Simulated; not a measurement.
# NaCrN2, PBE: a self-consistent calculation at fixed positions

Program: an electronic-structure code (development build), plane waves with its own PAW datasets. The cell is a known structure type with other elements put in, at an estimated volume. It was generated, and needn't be a real material.

## Input

Lengths are in Å, energies in eV and positions fractional. Keys for the starting density, mixing and convergence are left out.

```yaml
crystal:
  lattice:
    - [0.83159231, -2.96542066, 0.0]
    - [0.0, 1.59930776, -2.63200872]
    - [4.87151344, 2.96542066, 0.0]
  atoms:
    - { symbol: Na, position: [0.0, 0.0, 0.0] }
    - { symbol: Cr, position: [0.5, 0.5, 0.5], spin: 3, spin_axis: [1.0, 0.0, 0.0] }
    - { symbol: "N", position: [0.222, 0.778, 0.666] }
    - { symbol: "N", position: [0.778, 0.222, 0.334] }
kpoints:
  mp_grid: { grid: [7, 7, 4], shift: [0.0, 0.0, 0.5] }
magnetization:
  noncollinear: true
  spin_orbit: false
  spin_spiral: { q: [0.0, 0.0, 0.0] }
scf:
  occupations: { method: cold, width: 0.1126 }
hamiltonian:
  pseudopotentials: { kind: paw }
  xc: pbe
basis:
  ecutwfc: 420
```

## Result

- Free energy: -5632.3901 eV per cell, -1408.0975 eV per atom (its zero depends on the PAW datasets)
- Energy extrapolated to zero smearing: -5632.3898 eV per cell
- Valence electrons: 33
- k-points at the start of the run: 56
- Spin: spinor wavefunctions

Electrons near each atom are the smooth valence density's integral over a sphere (radii in Å: Na 1.40, Cr 1.40, N 1.02). The spheres may overlap, only waves up to 11 Å⁻¹ are summed, and the values aren't ionic charges. The spin moments are the program's own, under a smooth weight round each atom that overlaps its neighbours', so an atom can show some of a neighbour's spin and they needn't add up to the total. Each is in the spiral's frame at its atom.

| Atom | Electrons | Spin moment (x, y, z), μB |
|---|---|---|
| Na 1 | 8.41 | -0.02, 0.00, 0.00 |
| Cr 2 | 14.29 | 1.48, 0.00, 0.00 |
| N 3 | 4.83 | -0.13, 0.00, 0.00 |
| N 4 | 4.83 | -0.13, 0.00, 0.00 |

Long-wave Fourier components of the smooth valence density, as its integral over the cell times exp(-iG·r), in electrons:

| h k l | d, Å | Re | Im |
|---|---|---|---|
| 0 0 1 | 5.419 | -8.63 | 0.00 |
| 0 0 2 | 2.709 | 11.8 | 0.00 |
| 1 -1 -1 | 2.632 | -1.08 | 0.00 |
| 0 1 0 | 2.632 | -1.08 | 0.00 |
| 1 0 0 | 2.632 | -1.08 | 0.00 |
| 0 1 1 | 2.534 | 8.92 | 0.00 |
| 1 0 -1 | 2.534 | 8.92 | 0.00 |
| 1 -1 0 | 2.534 | 8.92 | 0.00 |
| 0 1 -1 | 2.230 | 16.8 | 0.00 |
| 1 0 1 | 2.230 | 16.8 | 0.00 |
| 1 -1 -2 | 2.230 | 16.8 | 0.00 |
| 0 1 2 | 2.062 | 1.98 | 0.00 |
| 1 0 -2 | 2.062 | 1.98 | 0.00 |
| 1 -1 1 | 2.062 | 1.98 | 0.00 |

This state isn't known to be the ground state.
